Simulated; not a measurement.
# Ca2Sn5, PBE: a self-consistent calculation at fixed positions

Program: an electronic-structure code (development build), plane waves with its own PAW datasets. The cell is a crystal's, with a point defect. It was generated, and needn't be a real material.

## Input

Lengths are in Å, energies in eV and positions fractional. Keys for the starting density, mixing and convergence are left out.

```yaml
crystal:
  lattice:
    - [4.682323, 0.027592, -4.674039]
    - [0.038807, 4.72221, 0.011215]
    - [4.84713, 0.050022, 4.838846]
  atoms:
    - { symbol: Ca, position: [0.015202, 0.000499, 0.98383] }
    - { symbol: Ca, position: [0.46323, 0.966225, 0.511426] }
    - { symbol: Sn, position: [0.228829, 0.508373, 0.777507] }
    - { symbol: Sn, position: [0.758327, 0.490986, 0.256349] }
    - { symbol: Sn, position: [0.487928, 0.956846, 0.993956] }
    - { symbol: Sn, position: [0.226799, 0.492295, 0.254931] }
    - { symbol: Sn, position: [0.751244, 0.515658, 0.804378] }
kpoints:
  mp_grid: { grid: [3, 4, 3], shift: [0.0, 0.5, 0.0] }
magnetization:
  spin_polarized: false
scf:
  occupations: { method: gaussian, width: 0.0583 }
  lower_state_search: "off"
hamiltonian:
  pseudopotentials: { kind: paw }
  xc: pbe
basis:
  ecutwfc: 420
```

## Result

- Free energy: -33756.7039 eV per cell, -4822.3863 eV per atom (its zero depends on the PAW datasets)
- Energy extrapolated to zero smearing: -33756.7021 eV per cell
- Valence electrons: 90
- k-points at the start of the run: 18
- Spin: not polarised

Electrons near each atom are the smooth valence density's integral over a sphere (radii in Å: Ca 1.40, Sn 1.40). The spheres may overlap, only waves up to 11 Å⁻¹ are summed, and the values aren't ionic charges.

| Atom | Electrons |
|---|---|
| Ca 1 | 8.52 |
| Ca 2 | 8.38 |
| Sn 3 | 12.24 |
| Sn 4 | 12.15 |
| Sn 5 | 12.19 |
| Sn 6 | 12.18 |
| Sn 7 | 12.22 |

Long-wave Fourier components of the smooth valence density, as its integral over the cell times exp(-iG·r), in electrons:

| h k l | d, Å | Re | Im |
|---|---|---|---|
| 0 0 1 | 6.848 | 17.7 | 1.07 |
| 1 0 0 | 6.616 | -7.83 | -3.50 |
| 1 0 1 | 4.762 | 4.75 | 1.04 |
| 1 0 -1 | 4.754 | 3.34 | 2.69 |
| 0 1 0 | 4.722 | -18.3 | 4.97 |
| 0 1 1 | 3.914 | 2.77 | 3.85 |
| 0 1 -1 | 3.861 | 8.05 | -0.60 |
| 1 1 0 | 3.858 | -12.2 | -7.04 |
| 1 -1 0 | 3.828 | -12.5 | 1.01 |
| 0 0 2 | 3.424 | -12.5 | 11.2 |
| 1 1 1 | 3.381 | 2.46 | -2.43 |
| 1 -1 -1 | 3.357 | 3.56 | -0.93 |
| 1 1 -1 | 3.343 | 2.82 | -2.37 |
| 1 -1 1 | 3.326 | 3.04 | 0.67 |

This state isn't known to be the ground state.
